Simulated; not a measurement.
# Gd2Mn2Si2, r2SCAN +U: a self-consistent calculation at fixed positions

Program: an electronic-structure code (development build), plane waves with its own PAW datasets. The cell is strained, with displaced atoms. It was generated, and needn't be a real material.

## Input

Lengths are in Å, energies in eV and positions fractional. Keys for the starting density, mixing and convergence are left out.

```yaml
crystal:
  lattice:
    - [3.95807, -0.0423, -0.055797]
    - [-0.0423, 3.956991, 0.028872]
    - [-0.099478, 0.051475, 7.185097]
  atoms:
    - { symbol: Gd, position: [0.234933, 0.237155, 0.658203], spin: 7.0 }
    - { symbol: Gd, position: [0.752231, 0.738412, 0.338529], spin: 7.0 }
    - { symbol: Mn, position: [0.752384, 0.251121, 0.003951], spin: 4.5 }
    - { symbol: Mn, position: [0.249784, 0.7591, 0.99536], spin: 4.5 }
    - { symbol: Si, position: [0.234893, 0.253863, 0.216559], spin: 0.0 }
    - { symbol: Si, position: [0.738152, 0.735701, 0.775612], spin: 0.0 }
kpoints:
  mp_grid: { grid: [5, 5, 3], shift: [0.0, 0.5, 0.0] }
magnetization:
  spin_polarized: true
scf:
  occupations: { method: fermi_dirac }
hamiltonian:
  pseudopotentials: { kind: paw }
  xc: r2scan
  hubbard:
    projectors: all-electron-ortho-atomic
    sites:
      - { species: Gd, l: f, u: 7.35, j: 0.98 }
      - { species: Mn, l: d, u: 7.17, j: 0.87 }
basis:
  ecutwfc: 500
```

## Result

- Free energy: -27777.7519 eV per cell, -4629.6253 eV per atom (its zero depends on the PAW datasets)
- Energy extrapolated to zero smearing: -27777.7270 eV per cell
- Valence electrons: 74
- k-points at the start of the run: 38
- Spin: collinear
- Total spin moment of the cell: about 15.8 μB

Electrons near each atom are the smooth valence density's integral over a sphere (radii in Å: Gd 1.40, Mn 1.40, Si 1.40). The spheres may overlap, only waves up to 11 Å⁻¹ are summed, and the values aren't ionic charges. The spin moments are the program's own, from other spheres that don't overlap.

| Atom | Electrons | Spin moment, μB |
|---|---|---|
| Gd 1 | 15.82 | 7.32 |
| Gd 2 | 15.81 | 7.33 |
| Mn 3 | 14.38 | 4.26 |
| Mn 4 | 14.39 | -4.31 |
| Si 5 | 3.71 | -0.08 |
| Si 6 | 3.67 | -0.08 |

Long-wave Fourier components of the smooth valence density, as the integral over the cell of the density times exp(-iG·r), in electrons:

| h k l | d, Å | Re | Im |
|---|---|---|---|
| 0 0 1 | 7.182 | 11.7 | -0.08 |
| 1 0 0 | 3.956 | 1.62 | 0.05 |
| 0 1 0 | 3.956 | 0.46 | -0.02 |
| 0 0 2 | 3.591 | 9.16 | -0.28 |
| 1 0 -1 | 3.507 | -17.6 | -0.44 |
| 0 1 1 | 3.486 | 16.3 | 1.57 |
| 0 1 -1 | 3.445 | -15.3 | -1.29 |
| 1 0 1 | 3.425 | 16.5 | 0.56 |
| 1 -1 0 | 2.827 | 1.60 | -1.11 |
| 1 1 0 | 2.768 | -1.16 | -3.21 |
| 1 0 -2 | 2.696 | 16.2 | 0.38 |
| 0 1 2 | 2.678 | -17.9 | -1.68 |
| 1 -1 -1 | 2.658 | -28.0 | -0.01 |
| 0 1 -2 | 2.641 | 18.7 | 0.87 |

This state isn't known to be the ground state.
